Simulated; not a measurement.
# Bi2O9PbNb2, PBE: a self-consistent calculation at fixed positions

Program: an electronic-structure code (development build), plane waves with its own PAW datasets. The cell is disordered. It was generated, and needn't be a real material.

## Input

Lengths are in Å, energies in eV and positions fractional. Keys for the starting density, mixing and convergence are left out.

```yaml
crystal:
  lattice:
    - [5.847726, -0.109637, -0.174731]
    - [0.63535, 5.688044, 0.932434]
    - [-0.088552, -0.171658, 6.472572]
  atoms:
    - { symbol: Bi, position: [0.295163, 0.869569, 0.940572] }
    - { symbol: Bi, position: [0.975936, 0.133577, 0.265736] }
    - { symbol: O, position: [0.389527, 0.035555, 0.564435] }
    - { symbol: O, position: [0.596958, 0.276758, 0.035966] }
    - { symbol: Pb, position: [0.353644, 0.457715, 0.288207] }
    - { symbol: O, position: [0.025595, 0.559183, 0.021717] }
    - { symbol: O, position: [0.677782, 0.941191, 0.087701] }
    - { symbol: Nb, position: [0.79944, 0.857905, 0.719177] }
    - { symbol: Nb, position: [0.069277, 0.342705, 0.692256] }
    - { symbol: O, position: [0.512451, 0.221606, 0.75717] }
    - { symbol: O, position: [0.684645, 0.266383, 0.508183] }
    - { symbol: O, position: [0.520459, 0.536303, 0.814734] }
    - { symbol: O, position: [0.35826, 0.879009, 0.324171] }
    - { symbol: O, position: [0.103722, 0.738197, 0.457477] }
kpoints:
  mp_grid: { grid: [3, 3, 3], shift: [0.5, 0.0, 0.0] }
magnetization:
  spin_polarized: false
scf:
  occupations: { method: fermi_dirac }
  lower_state_search: "off"
hamiltonian:
  pseudopotentials: { kind: paw }
  xc: pbe
basis:
  ecutwfc: 420
```

## Result

- Free energy: -50885.2213 eV per cell, -3634.6587 eV per atom (its zero depends on the PAW datasets)
- Energy extrapolated to zero smearing: -50885.0554 eV per cell
- Valence electrons: 124
- k-points at the start of the run: 14
- Spin: not polarised

Electrons near each atom are the smooth valence density's integral over a sphere (radii in Å: Bi 1.40, O 0.95, Pb 1.40, Nb 1.40). The spheres may overlap, only waves up to 11 Å⁻¹ are summed, and the values aren't ionic charges.

| Atom | Electrons |
|---|---|
| Bi 1 | 12.67 |
| Bi 2 | 12.60 |
| O 3 | 5.38 |
| O 4 | 5.33 |
| Pb 5 | 11.93 |
| O 6 | 5.44 |
| O 7 | 5.38 |
| Nb 8 | 10.72 |
| Nb 9 | 10.81 |
| O 10 | 5.34 |
| O 11 | 5.43 |
| O 12 | 5.36 |
| O 13 | 5.40 |
| O 14 | 5.42 |

Long-wave Fourier components of the smooth valence density, as its integral over the cell times exp(-iG·r), in electrons:

| h k l | d, Å | Re | Im |
|---|---|---|---|
| 0 0 1 | 6.408 | 1.34 | 3.15 |
| 1 0 0 | 5.821 | -3.48 | -11.1 |
| 0 1 0 | 5.722 | 9.21 | -6.64 |
| 0 1 1 | 4.594 | -3.65 | 7.93 |
| 1 0 -1 | 4.432 | 2.83 | 4.82 |
| 1 1 0 | 4.285 | 7.78 | 7.68 |
| 1 0 1 | 4.195 | -14.1 | -1.80 |
| 0 1 -1 | 4.003 | 3.11 | 8.77 |
| 1 -1 0 | 3.903 | -8.84 | 5.09 |
| 1 1 1 | 3.669 | 0.29 | -18.0 |
| 1 -1 -1 | 3.546 | -13.6 | -0.37 |
| 1 1 -1 | 3.463 | 0.80 | 14.0 |
| 0 0 2 | 3.204 | -9.14 | 2.16 |
| 1 -1 1 | 3.155 | 6.05 | -0.11 |

This state isn't known to be the ground state.
